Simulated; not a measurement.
# O2S2La2Re2, r2SCAN with spin-orbit coupling: a self-consistent calculation at fixed positions

Program: an electronic-structure code (development build), plane waves with its own PAW datasets. The cell is a known structure type with other elements put in, at an estimated volume. It was generated, and needn't be a real material.

## Input

Lengths are in Å, energies in eV and positions fractional. Keys for the starting density, mixing and convergence are left out.

```yaml
crystal:
  lattice:
    - [3.980303, 0.0, 0.0]
    - [0.0, 3.980303, 0.0]
    - [0.0, 0.0, 8.483442]
  atoms:
    - { symbol: O, position: [0.25, 0.75, 0.0] }
    - { symbol: O, position: [0.75, 0.25, 0.0] }
    - { symbol: S, position: [0.25, 0.25, 0.661] }
    - { symbol: S, position: [0.75, 0.75, 0.339] }
    - { symbol: La, position: [0.25, 0.25, 0.1478] }
    - { symbol: La, position: [0.75, 0.75, 0.8522] }
    - { symbol: Re, position: [0.25, 0.75, 0.5], spin: 2, spin_axis: [0.0, 0.0, 1.0] }
    - { symbol: Re, position: [0.75, 0.25, 0.5], spin: 2, spin_axis: [0.0, 0.0, 1.0] }
kpoints:
  mp_grid: { grid: [5, 5, 2], shift: [0.5, 0.5, 0.5] }
magnetization:
  noncollinear: true
  spin_orbit: true
scf:
  occupations: { method: fermi_dirac }
hamiltonian:
  pseudopotentials: { kind: paw_fr }
  xc: r2scan
basis:
  ecutwfc: 500
```

## Result

- Free energy: -37171.5807 eV per cell, -4646.4476 eV per atom (its zero depends on the PAW datasets)
- Energy extrapolated to zero smearing: -37171.5214 eV per cell
- Valence electrons: 76
- k-points at the start of the run: 6
- Spin: spinor wavefunctions, with every site's spin moment under 0.01 μB

Electrons near each atom are the smooth valence density's integral over a sphere (radii in Å: O 0.95, S 1.32, La 1.40, Re 1.40). The spheres may overlap, only waves up to 11 Å⁻¹ are summed, and the values aren't ionic charges.

| Atom | Electrons |
|---|---|
| O 1 | 5.77 |
| O 2 | 5.77 |
| S 3 | 5.75 |
| S 4 | 5.75 |
| La 5 | 8.31 |
| La 6 | 8.31 |
| Re 7 | 13.94 |
| Re 8 | 13.94 |

Long-wave Fourier components of the smooth valence density, as its integral over the cell times exp(-iG·r), in electrons:

| h k l | d, Å | Re | Im |
|---|---|---|---|
| 0 0 1 | 8.483 | -10.3 | 0.00 |
| 0 0 2 | 4.242 | 25.6 | 0.00 |
| 0 1 1 | 3.603 | -2.80 | 0.00 |
| 0 1 -1 | 3.603 | 2.80 | 0.00 |
| 1 0 1 | 3.603 | -2.80 | 0.00 |
| 1 0 -1 | 3.603 | 2.80 | 0.00 |
| 0 1 2 | 2.902 | -11.6 | 0.00 |
| 0 1 -2 | 2.902 | 11.6 | 0.00 |
| 1 0 2 | 2.902 | -11.6 | 0.00 |
| 1 0 -2 | 2.902 | 11.6 | 0.00 |
| 0 0 3 | 2.828 | -8.79 | 0.00 |
| 1 1 0 | 2.814 | 12.3 | 0.00 |
| 1 -1 0 | 2.814 | -12.3 | 0.00 |
| 1 1 1 | 2.671 | -7.72 | 0.00 |

This state isn't known to be the ground state.
